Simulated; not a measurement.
# MgN2Be2S, a composed functional: a self-consistent calculation at fixed positions

Program: an electronic-structure code (development build), plane waves with its own PAW datasets. The cell is a crystal's, with a point defect. It was generated, and needn't be a real material.

## Input

Lengths are in Å, energies in eV and positions fractional. Keys for the starting density, mixing and convergence are left out.

```yaml
crystal:
  lattice:
    - [1.673465, 2.921095, 0.034581]
    - [-1.63569, 2.899285, -0.005394]
    - [0.068822, 0.029012, 5.767423]
  atoms:
    - { symbol: Mg, position: [0.049344, 0.924088, 0.022722] }
    - { symbol: "N", position: [0.328588, 0.301898, 0.268483] }
    - { symbol: "N", position: [0.697134, 0.686012, 0.741919] }
    - { symbol: Be, position: [0.357715, 0.290339, 0.61373] }
    - { symbol: Be, position: [0.711012, 0.621054, 0.381305] }
    - { symbol: S, position: [0.056157, 0.007093, 0.465265] }
kpoints:
  mp_grid: { grid: [6, 6, 3], shift: [0.5, 0.0, 0.0] }
magnetization:
  spin_polarized: false
scf:
  occupations: { method: fermi_dirac }
  lower_state_search: "off"
hamiltonian:
  pseudopotentials: { kind: paw }
  xc: { exchange: r2scan, correlation: pbe }
basis:
  ecutwfc: 500
```

## Result

- Free energy: -3784.1240 eV per cell, -630.6873 eV per atom (its zero depends on the PAW datasets)
- Energy extrapolated to zero smearing: -3784.0966 eV per cell
- Valence electrons: 30
- k-points at the start of the run: 54
- Spin: not polarised

Electrons near each atom are the smooth valence density's integral over a sphere (radii in Å: Mg 1.40, N 1.02, Be 1.31, S 1.32). The spheres may overlap, only waves up to 11 Å⁻¹ are summed, and the values aren't ionic charges.

| Atom | Electrons |
|---|---|
| Mg 1 | 8.97 |
| N 2 | 4.93 |
| N 3 | 4.79 |
| Be 4 | 2.91 |
| Be 5 | 3.41 |
| S 6 | 6.27 |

Long-wave Fourier components of the smooth valence density, as its integral over the cell times exp(-iG·r), in electrons:

| h k l | d, Å | Re | Im |
|---|---|---|---|
| 0 0 1 | 5.766 | 1.17 | -2.22 |
| 1 1 0 | 2.910 | 3.78 | 0.27 |
| 1 0 0 | 2.892 | 5.90 | -2.63 |
| 0 0 2 | 2.883 | 2.46 | -0.40 |
| 0 1 0 | 2.860 | 5.78 | 2.88 |
| 1 0 1 | 2.612 | -0.69 | -2.22 |
| 1 1 1 | 2.608 | 9.08 | 0.22 |
| 1 1 -1 | 2.588 | 1.33 | 3.45 |
| 0 1 -1 | 2.579 | 9.08 | 4.75 |
| 1 0 -1 | 2.559 | 10.3 | -0.27 |
| 0 1 1 | 2.546 | -0.41 | 2.02 |
| 1 0 2 | 2.069 | 7.97 | -3.54 |
| 1 1 2 | 2.058 | 9.32 | -0.93 |
| 0 1 -2 | 2.047 | 6.05 | 3.77 |

This state isn't known to be the ground state.
